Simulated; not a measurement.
# Fe2Dy, PBE +U: a self-consistent calculation at fixed positions

Program: an electronic-structure code (development build), plane waves with its own PAW datasets. The cell is a known structure type with other elements put in, at an estimated volume. It was generated, and needn't be a real material.

## Input

Lengths are in Å, energies in eV and positions fractional. Keys for the starting density, mixing and convergence are left out.

```yaml
crystal:
  lattice:
    - [3.95263467, 0.0, 0.0]
    - [-1.97631784, 3.42308585, 0.0]
    - [0.0, 0.0, 3.79755483]
  atoms:
    - { symbol: Fe, position: [0.3333, 0.6667, 0.5] }
    - { symbol: Fe, position: [0.6666, 0.3333, 0.5] }
    - { symbol: Dy, position: [0.0, 0.0, 0.0] }
kpoints:
  mp_grid: { grid: [5, 5, 5], shift: [0.0, 0.0, 0.5] }
magnetization:
  spin_polarized: true
scf:
  occupations: { method: fermi_dirac }
hamiltonian:
  pseudopotentials: { kind: paw }
  xc: pbe
  hubbard:
    projectors: atomic
    sites:
      - { species: Dy, l: f, u: 7.26, j: 0.82 }
      - { species: Fe, l: d, u: 4.16, j: 0.69 }
basis:
  ecutwfc: 420
```

## Result

- Free energy: -19561.2462 eV per cell, -6520.4154 eV per atom (its zero depends on the PAW datasets)
- Energy extrapolated to zero smearing: -19561.2006 eV per cell
- Valence electrons: 52
- k-points at the start of the run: 63 (the crystal's symmetry wasn't imposed)
- Spin: collinear
- Total spin moment of the cell: about -0.1 μB

Electrons near each atom are the smooth valence density's integral over a sphere (radii in Å: Fe 1.40, Dy 1.40). The spheres may overlap, only waves up to 11 Å⁻¹ are summed, and the values aren't ionic charges. The spin moments are the program's own, from other spheres that don't overlap.

| Atom | Electrons | Spin moment, μB |
|---|---|---|
| Fe 1 | 15.88 | 2.57 |
| Fe 2 | 15.88 | 2.57 |
| Dy 3 | 17.85 | -5.25 |

Long-wave Fourier components of the smooth valence density, as its integral over the cell times exp(-iG·r), in electrons:

| h k l | d, Å | Re | Im |
|---|---|---|---|
| 0 0 1 | 3.798 | -11.2 | 0.00 |
| 0 1 0 | 3.423 | 1.42 | 0.00 |
| 1 -1 0 | 3.423 | 1.41 | 0.00 |
| 1 0 0 | 3.423 | 1.41 | 0.00 |
| 0 1 1 | 2.543 | 21.2 | 0.00 |
| 0 1 -1 | 2.543 | 21.2 | 0.00 |
| 1 -1 1 | 2.543 | 21.2 | 0.00 |
| 1 -1 -1 | 2.543 | 21.2 | 0.00 |
| 1 0 1 | 2.543 | 21.2 | 0.00 |
| 1 0 -1 | 2.543 | 21.2 | 0.00 |
| 1 -2 0 | 1.976 | 24.9 | 0.00 |
| 1 1 0 | 1.976 | 24.9 | 0.00 |
| 2 -1 0 | 1.976 | 24.9 | 0.01 |
| 0 0 2 | 1.899 | 24.0 | 0.00 |

This state isn't known to be the ground state. An open f shell has many self-consistent states, and a run often ends in a higher one.
